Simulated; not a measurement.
# Sm2Ba2Al8, r2SCAN: a self-consistent calculation at fixed positions

Program: an electronic-structure code (development build), plane waves with its own PAW datasets. The cell is a known structure type with other elements put in, at an estimated volume. It was generated, and needn't be a real material.

## Input

Lengths are in Å, energies in eV and positions fractional. Keys for the starting density, mixing and convergence are left out.

```yaml
crystal:
  lattice:
    - [4.495011, 0.0, 0.0]
    - [2.247505, -8.552464, 0.0]
    - [0.0, 0.0, -7.256037]
  atoms:
    - { symbol: Sm, position: [0.38404, 0.23192, 0.75] }
    - { symbol: Sm, position: [0.61596, 0.76808, 0.25] }
    - { symbol: Ba, position: [0.72547, 0.54906, 0.75] }
    - { symbol: Ba, position: [0.27453, 0.45094, 0.25] }
    - { symbol: Al, position: [0.19004, 0.61992, 0.9473] }
    - { symbol: Al, position: [0.80996, 0.38008, 0.4473] }
    - { symbol: Al, position: [0.80996, 0.38008, 0.0527] }
    - { symbol: Al, position: [0.19004, 0.61992, 0.5527] }
    - { symbol: Al, position: [0.578, 0.844, 0.75] }
    - { symbol: Al, position: [0.422, 0.156, 0.25] }
    - { symbol: Al, position: [0.0, 0.0, 0.0] }
    - { symbol: Al, position: [0.0, 0.0, 0.5] }
kpoints:
  mp_grid: { grid: [4, 2, 3], shift: [0.5, 0.0, 0.0] }
magnetization:
  spin_polarized: false
scf:
  occupations: { method: cold, width: 0.0642 }
hamiltonian:
  pseudopotentials: { kind: paw }
  xc: r2scan
basis:
  ecutwfc: 500
```

## Result

- Free energy: -32748.6894 eV per cell, -2729.0575 eV per atom (its zero depends on the PAW datasets)
- Energy extrapolated to zero smearing: -32748.6882 eV per cell
- Valence electrons: 76
- k-points at the start of the run: 8
- Spin: not polarised

Electrons near each atom are the smooth valence density's integral over a sphere (radii in Å: Sm 1.40, Ba 1.40, Al 1.40). The spheres may overlap, only waves up to 11 Å⁻¹ are summed, and the values aren't ionic charges.

| Atom | Electrons |
|---|---|
| Sm 1 | 13.64 |
| Sm 2 | 13.64 |
| Ba 3 | 8.01 |
| Ba 4 | 8.01 |
| Al 5 | 2.22 |
| Al 6 | 2.22 |
| Al 7 | 2.22 |
| Al 8 | 2.22 |
| Al 9 | 1.96 |
| Al 10 | 1.96 |
| Al 11 | 1.68 |
| Al 12 | 1.68 |

Long-wave Fourier components of the smooth valence density, as its integral over the cell times exp(-iG·r), in electrons:

| h k l | d, Å | Re | Im |
|---|---|---|---|
| 0 1 0 | 8.553 | -12.8 | 0.00 |
| 0 1 1 | 5.533 | 16.5 | 0.00 |
| 0 1 -1 | 5.533 | -16.5 | 0.00 |
| 1 0 0 | 4.347 | -16.5 | 0.00 |
| 1 1 0 | 4.347 | -16.5 | 0.00 |
| 0 2 0 | 4.276 | -10.8 | 0.00 |
| 1 0 1 | 3.729 | 4.53 | 0.00 |
| 1 0 -1 | 3.729 | -4.53 | 0.00 |
| 1 1 1 | 3.729 | -4.52 | 0.00 |
| 1 1 -1 | 3.729 | 4.52 | 0.00 |
| 0 2 1 | 3.684 | 9.73 | 0.00 |
| 0 2 -1 | 3.684 | -9.73 | 0.00 |
| 0 0 2 | 3.628 | -26.7 | 0.00 |
| 1 2 0 | 3.530 | 13.8 | 0.00 |

This state isn't known to be the ground state.
